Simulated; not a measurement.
# O6Sr2IrTe, PBE: a self-consistent calculation at fixed positions

Program: an electronic-structure code (development build), plane waves with its own PAW datasets. The cell is a known structure type with other elements put in, then strained and with its atoms displaced. It was generated, and needn't be a real material.

## Input

Lengths are in Å, energies in eV and positions fractional. Keys for the starting density, mixing and convergence are left out.

```yaml
crystal:
  lattice:
    - [0.066509, 5.611801, 0.059359]
    - [5.454887, 0.066509, 0.016326]
    - [2.747973, 2.792886, -4.218866]
  atoms:
    - { symbol: O, position: [0.246379, 0.337351, 0.925047] }
    - { symbol: O, position: [0.292252, 0.824378, 0.031978] }
    - { symbol: O, position: [0.792231, 0.726384, 0.968589] }
    - { symbol: O, position: [0.72986, 0.233122, 0.030932] }
    - { symbol: O, position: [0.270685, 0.315329, 0.386156] }
    - { symbol: O, position: [0.734016, 0.734872, 0.528532] }
    - { symbol: Sr, position: [0.731725, 0.253494, 0.519212] }
    - { symbol: Sr, position: [0.224054, 0.782504, 0.495752] }
    - { symbol: Ir, position: [0.007801, 0.02532, 0.995145] }
    - { symbol: Te, position: [0.475036, 0.543654, 0.947673] }
kpoints:
  mp_grid: { grid: [4, 4, 4], shift: [0.5, 0.0, 0.0] }
magnetization:
  spin_polarized: false
scf:
  occupations: { method: gaussian, width: 0.176 }
  lower_state_search: "off"
hamiltonian:
  pseudopotentials: { kind: paw }
  xc: pbe
basis:
  ecutwfc: 420
```

## Result

- Free energy: -29406.4509 eV per cell, -2940.6451 eV per atom (its zero depends on the PAW datasets)
- Energy extrapolated to zero smearing: -29406.4136 eV per cell
- Valence electrons: 89
- k-points at the start of the run: 32
- Spin: not polarised

Electrons near each atom are the smooth valence density's integral over a sphere (radii in Å: O 0.95, Sr 1.40, Ir 1.40, Te 1.40). The spheres may overlap, only waves up to 11 Å⁻¹ are summed, and the values aren't ionic charges.

| Atom | Electrons |
|---|---|
| O 1 | 5.91 |
| O 2 | 5.83 |
| O 3 | 5.65 |
| O 4 | 5.73 |
| O 5 | 5.74 |
| O 6 | 5.80 |
| Sr 7 | 8.03 |
| Sr 8 | 8.11 |
| Ir 9 | 16.42 |
| Te 10 | 15.49 |

Long-wave Fourier components of the smooth valence density, as its integral over the cell times exp(-iG·r), in electrons:

| h k l | d, Å | Re | Im |
|---|---|---|---|
| 1 0 0 | 4.731 | -0.17 | -2.50 |
| 1 0 1 | 4.639 | -1.36 | -5.45 |
| 0 1 0 | 4.604 | -0.60 | 1.65 |
| 0 1 1 | 4.580 | -0.66 | -3.90 |
| 0 0 1 | 4.256 | 21.9 | 3.57 |
| 1 1 1 | 3.958 | 18.9 | -2.65 |
| 1 -1 0 | 3.864 | 19.3 | 3.90 |
| 1 1 0 | 2.926 | 18.5 | -0.56 |
| 1 -1 -1 | 2.876 | 17.9 | 0.49 |
| 1 1 2 | 2.871 | 16.5 | -7.78 |
| 1 -1 1 | 2.846 | 15.1 | 9.81 |
| 2 0 1 | 2.805 | 17.4 | 10.5 |
| 0 2 1 | 2.727 | 20.1 | -2.74 |
| 1 0 -1 | 2.554 | 3.38 | -0.64 |

This state isn't known to be the ground state.
